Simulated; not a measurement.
# Bi2AsO8, r2SCAN: a self-consistent calculation at fixed positions

Program: an electronic-structure code (development build), plane waves with its own PAW datasets. The cell is a crystal's, with a point defect. It was generated, and needn't be a real material.

## Input

Lengths are in Å, energies in eV and positions fractional. Keys for the starting density, mixing and convergence are left out.

```yaml
crystal:
  lattice:
    - [0.135644, 5.291927, 0.006683]
    - [5.187152, 0.135644, 0.074428]
    - [2.575689, 2.706089, -5.863936]
  atoms:
    - { symbol: Bi, position: [0.485255, 0.499809, 0.022502] }
    - { symbol: Bi, position: [0.254259, 0.744047, 0.499728] }
    - { symbol: As, position: [0.747691, 0.242378, 0.506158] }
    - { symbol: O, position: [0.231194, 0.3058, 0.852785] }
    - { symbol: O, position: [0.062584, 0.192064, 0.325483] }
    - { symbol: O, position: [0.915518, 0.858568, 0.842974] }
    - { symbol: O, position: [0.635948, 0.462693, 0.330242] }
    - { symbol: O, position: [0.515813, 0.958755, 0.654002] }
    - { symbol: O, position: [0.720752, 0.073688, 0.144651] }
    - { symbol: O, position: [0.815065, 0.40513, 0.66642] }
    - { symbol: O, position: [0.131377, 0.763307, 0.164635] }
kpoints:
  mp_grid: { grid: [4, 4, 3], shift: [0.5, 0.5, 0.5] }
magnetization:
  spin_polarized: false
scf:
  occupations: { method: methfessel_paxton, width: 0.1269 }
  lower_state_search: "off"
hamiltonian:
  pseudopotentials: { kind: paw }
  xc: r2scan
basis:
  ecutwfc: 500
```

## Result

- Free energy: -34215.5999 eV per cell, -3110.5091 eV per atom (its zero depends on the PAW datasets)
- Energy extrapolated to zero smearing: -34215.5978 eV per cell
- Valence electrons: 93
- k-points at the start of the run: 24
- Spin: not polarised

Electrons near each atom are the smooth valence density's integral over a sphere (radii in Å: Bi 1.40, As 1.40, O 0.95). The spheres may overlap, only waves up to 11 Å⁻¹ are summed, and the values aren't ionic charges.

| Atom | Electrons |
|---|---|
| Bi 1 | 12.33 |
| Bi 2 | 12.32 |
| As 3 | 16.72 |
| O 4 | 5.26 |
| O 5 | 5.72 |
| O 6 | 5.26 |
| O 7 | 5.84 |
| O 8 | 5.74 |
| O 9 | 5.24 |
| O 10 | 5.65 |
| O 11 | 5.30 |

Long-wave Fourier components of the smooth valence density, as its integral over the cell times exp(-iG·r), in electrons:

| h k l | d, Å | Re | Im |
|---|---|---|---|
| 0 0 1 | 5.903 | -11.6 | -1.72 |
| 1 0 0 | 4.827 | -5.23 | 6.40 |
| 1 0 1 | 4.822 | -5.59 | -6.91 |
| 0 1 0 | 4.795 | -6.57 | -7.09 |
| 0 1 1 | 4.694 | -6.38 | 7.45 |
| 1 1 1 | 3.800 | -11.0 | -0.75 |
| 1 -1 0 | 3.608 | -11.3 | 0.81 |
| 1 1 0 | 3.228 | 27.7 | 1.46 |
| 0 1 -1 | 3.178 | -3.86 | 3.71 |
| 1 1 2 | 3.163 | 27.4 | -0.61 |
| 1 0 -1 | 3.159 | -2.17 | -5.78 |
| 1 0 2 | 3.154 | -4.51 | 6.93 |
| 1 -1 1 | 3.105 | 29.1 | -0.15 |
| 0 1 2 | 3.091 | -2.38 | -3.98 |

This state isn't known to be the ground state.
